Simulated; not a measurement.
# MgPbLi2, r2SCAN: a self-consistent calculation at fixed positions

Program: an electronic-structure code (development build), plane waves with its own PAW datasets. The cell is a slab in vacuum. It was generated, and needn't be a real material.

## Input

Lengths are in Å, energies in eV and positions fractional. Keys for the starting density, mixing and convergence are left out.

```yaml
crystal:
  lattice:
    - [4.576114, 0.0, 0.0]
    - [2.348682, -4.007441, 0.0]
    - [0.0, 0.0, 20.22923841]
  atoms:
    - { symbol: Mg, position: [0.196825, 0.181282, 0.53569465] }
    - { symbol: Pb, position: [0.537773, 0.541921, 0.42018389] }
    - { symbol: Li, position: [0.539704, 0.592779, 0.57981611] }
    - { symbol: Li, position: [0.842009, 0.915045, 0.45737675] }
kpoints:
  mp_grid: { grid: [5, 5, 1], shift: [0.0, 0.0, 0.0] }
magnetization:
  spin_polarized: false
scf:
  occupations: { method: methfessel_paxton, width: 0.1192 }
  lower_state_search: "off"
hamiltonian:
  pseudopotentials: { kind: paw }
  xc: r2scan
efield:
  axis: 3
  dipole_correction: true
basis:
  ecutwfc: 500
```

## Result

- Free energy: -14255.8004 eV per cell, -3563.9501 eV per atom (its zero depends on the PAW datasets)
- Energy extrapolated to zero smearing: -14255.7999 eV per cell
- Valence electrons: 30
- k-points at the start of the run: 13
- Spin: not polarised

Electrons near each atom are the smooth valence density's integral over a sphere (radii in Å: Mg 1.40, Pb 1.40, Li 1.40). The spheres may overlap, only waves up to 11 Å⁻¹ are summed, and the values aren't ionic charges.

| Atom | Electrons |
|---|---|
| Mg 1 | 8.79 |
| Pb 2 | 11.97 |
| Li 3 | 2.47 |
| Li 4 | 2.69 |

Long-wave Fourier components of the smooth valence density, as the integral over the cell of the density times exp(-iG·r), in electrons:

| h k l | d, Å | Re | Im |
|---|---|---|---|
| 0 0 1 | 20.229 | -27.1 | -3.82 |
| 0 0 2 | 10.115 | 19.6 | 6.02 |
| 0 0 3 | 6.743 | -9.98 | -5.74 |
| 0 0 4 | 5.057 | 0.97 | 3.15 |
| 0 0 5 | 4.046 | 5.46 | 0.72 |
| 0 1 0 | 4.007 | -5.71 | -2.51 |
| 1 1 0 | 4.000 | 4.12 | -9.46 |
| 1 0 0 | 3.948 | -7.39 | -2.95 |
| 0 1 1 | 3.931 | 6.97 | 6.63 |
| 0 1 -1 | 3.931 | 1.98 | -1.06 |
| 1 1 1 | 3.924 | -2.73 | 3.99 |
| 1 1 -1 | 3.924 | -3.32 | 13.2 |
| 1 0 1 | 3.875 | 8.97 | 6.85 |
| 1 0 -1 | 3.875 | 3.16 | -0.57 |

This state isn't known to be the ground state.
